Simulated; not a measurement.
# HoCu, a composed functional: a self-consistent calculation at fixed positions

Program: an electronic-structure code (development build), plane waves with its own PAW datasets. The cell is a known structure type with other elements put in, then strained and with its atoms displaced. It was generated, and needn't be a real material.

## Input

Lengths are in Å, energies in eV and positions fractional. Keys for the starting density, mixing and convergence are left out.

```yaml
crystal:
  lattice:
    - [3.344976, 0.001128, 0.02601]
    - [0.001128, 3.379279, 0.005299]
    - [0.02601, 0.005299, 3.32402]
  atoms:
    - { symbol: Ho, position: [0.532173, 0.464724, 0.583581] }
    - { symbol: Cu, position: [0.019878, 0.977441, 0.026424] }
kpoints:
  mp_grid: { grid: [5, 5, 5], shift: [0.0, 0.0, 0.5] }
magnetization:
  spin_polarized: false
scf:
  occupations: { method: fermi_dirac }
  lower_state_search: standard
hamiltonian:
  pseudopotentials: { kind: paw }
  xc: { exchange: r2scan, correlation: pbesol }
basis:
  ecutwfc: 500
```

## Result

- Free energy: -17975.3353 eV per cell, -8987.6677 eV per atom (its zero depends on the PAW datasets)
- Energy extrapolated to zero smearing: -17975.1678 eV per cell
- Valence electrons: 40
- k-points at the start of the run: 63
- Spin: not polarised

Electrons near each atom are the smooth valence density's integral over a sphere (radii in Å: Ho 1.40, Cu 1.40). The spheres may overlap, only waves up to 11 Å⁻¹ are summed, and the values aren't ionic charges.

| Atom | Electrons |
|---|---|
| Ho 1 | 19.02 |
| Cu 2 | 18.62 |

Long-wave Fourier components of the smooth valence density, as the integral over the cell of the density times exp(-iG·r), in electrons:

| h k l | d, Å | Re | Im |
|---|---|---|---|
| 0 1 0 | 3.379 | 0.99 | -1.04 |
| 1 0 0 | 3.345 | 0.99 | 1.01 |
| 0 0 1 | 3.324 | 2.59 | 4.73 |
| 1 1 0 | 2.378 | 24.1 | 0.43 |
| 1 -1 0 | 2.376 | 22.6 | -8.00 |
| 1 0 1 | 2.376 | 20.7 | -11.1 |
| 0 1 1 | 2.373 | 23.5 | -3.66 |
| 0 1 -1 | 2.366 | 20.4 | 11.5 |
| 1 0 -1 | 2.339 | 23.2 | 4.03 |
| 1 1 1 | 1.946 | 2.93 | 2.79 |
| 1 -1 1 | 1.941 | 4.70 | 2.79 |
| 1 -1 -1 | 1.925 | 1.93 | -2.02 |
| 1 1 -1 | 1.922 | 3.06 | -2.68 |
| 0 2 0 | 1.690 | 16.1 | 5.90 |

This state isn't known to be the ground state. Spin polarisation was switched off, and a magnetic state may lie much lower.
